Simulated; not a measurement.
# K2TiH6, r2SCAN: a self-consistent calculation at fixed positions

Program: an electronic-structure code (development build), plane waves with its own PAW datasets. The cell is a known structure type with other elements put in, at an estimated volume. It was generated, and needn't be a real material.

## Input

Lengths are in Å, energies in eV and positions fractional. Keys for the starting density, mixing and convergence are left out.

```yaml
crystal:
  lattice:
    - [2.687737, 4.655295, 0.0]
    - [-2.687737, 4.655295, 0.0]
    - [0.0, 0.0, 4.370841]
  atoms:
    - { symbol: K, position: [0.33333, 0.33334, 0.69254] }
    - { symbol: K, position: [0.66667, 0.66666, 0.30746] }
    - { symbol: Ti, position: [0.0, 0.0, 0.0] }
    - { symbol: H, position: [0.15549, 0.1555, 0.22237] }
    - { symbol: H, position: [0.68901, 0.15549, 0.22237] }
    - { symbol: H, position: [0.1555, 0.68901, 0.22237] }
    - { symbol: H, position: [0.31099, 0.8445, 0.77763] }
    - { symbol: H, position: [0.8445, 0.84451, 0.77763] }
    - { symbol: H, position: [0.84451, 0.31099, 0.77763] }
kpoints:
  mp_grid: { grid: [4, 4, 4], shift: [0.0, 0.0, 0.5] }
magnetization:
  spin_polarized: false
scf:
  occupations: { method: gaussian, width: 0.0357 }
  lower_state_search: "off"
hamiltonian:
  pseudopotentials: { kind: paw }
  xc: r2scan
total_charge: -1
basis:
  ecutwfc: 500
```

## Result

- Free energy: -5680.2692 eV per cell, -631.1410 eV per atom (its zero depends on the PAW datasets)
- Energy extrapolated to zero smearing: -5680.2666 eV per cell
- Valence electrons: 37
- k-points at the start of the run: 10
- Spin: not polarised

Electrons near each atom are the smooth valence density's integral over a sphere (radii in Å: K 1.40, Ti 1.40, H 0.66). The spheres may overlap, only waves up to 11 Å⁻¹ are summed, and the values aren't ionic charges.

| Atom | Electrons |
|---|---|
| K 1 | 7.92 |
| K 2 | 7.92 |
| Ti 3 | 11.32 |
| H 4 | 0.72 |
| H 5 | 0.72 |
| H 6 | 0.72 |
| H 7 | 0.72 |
| H 8 | 0.72 |
| H 9 | 0.72 |

Long-wave Fourier components of the smooth valence density, as its integral over the cell times exp(-iG·r), in electrons:

| h k l | d, Å | Re | Im |
|---|---|---|---|
| 1 1 0 | 4.655 | 4.10 | 0.00 |
| 0 1 0 | 4.655 | 4.10 | 0.00 |
| 1 0 0 | 4.655 | 4.10 | 0.00 |
| 0 0 1 | 4.371 | 5.52 | 0.00 |
| 1 1 1 | 3.187 | 2.21 | 0.00 |
| 1 1 -1 | 3.187 | 17.0 | 0.00 |
| 0 1 1 | 3.187 | 17.0 | 0.00 |
| 0 1 -1 | 3.187 | 2.21 | 0.00 |
| 1 0 1 | 3.187 | 17.0 | 0.00 |
| 1 0 -1 | 3.187 | 2.21 | 0.00 |
| 1 2 0 | 2.688 | 14.2 | 0.00 |
| 1 -1 0 | 2.688 | 14.2 | 0.00 |
| 2 1 0 | 2.688 | 14.2 | 0.00 |
| 2 2 0 | 2.328 | 0.08 | 0.00 |

This state isn't known to be the ground state.
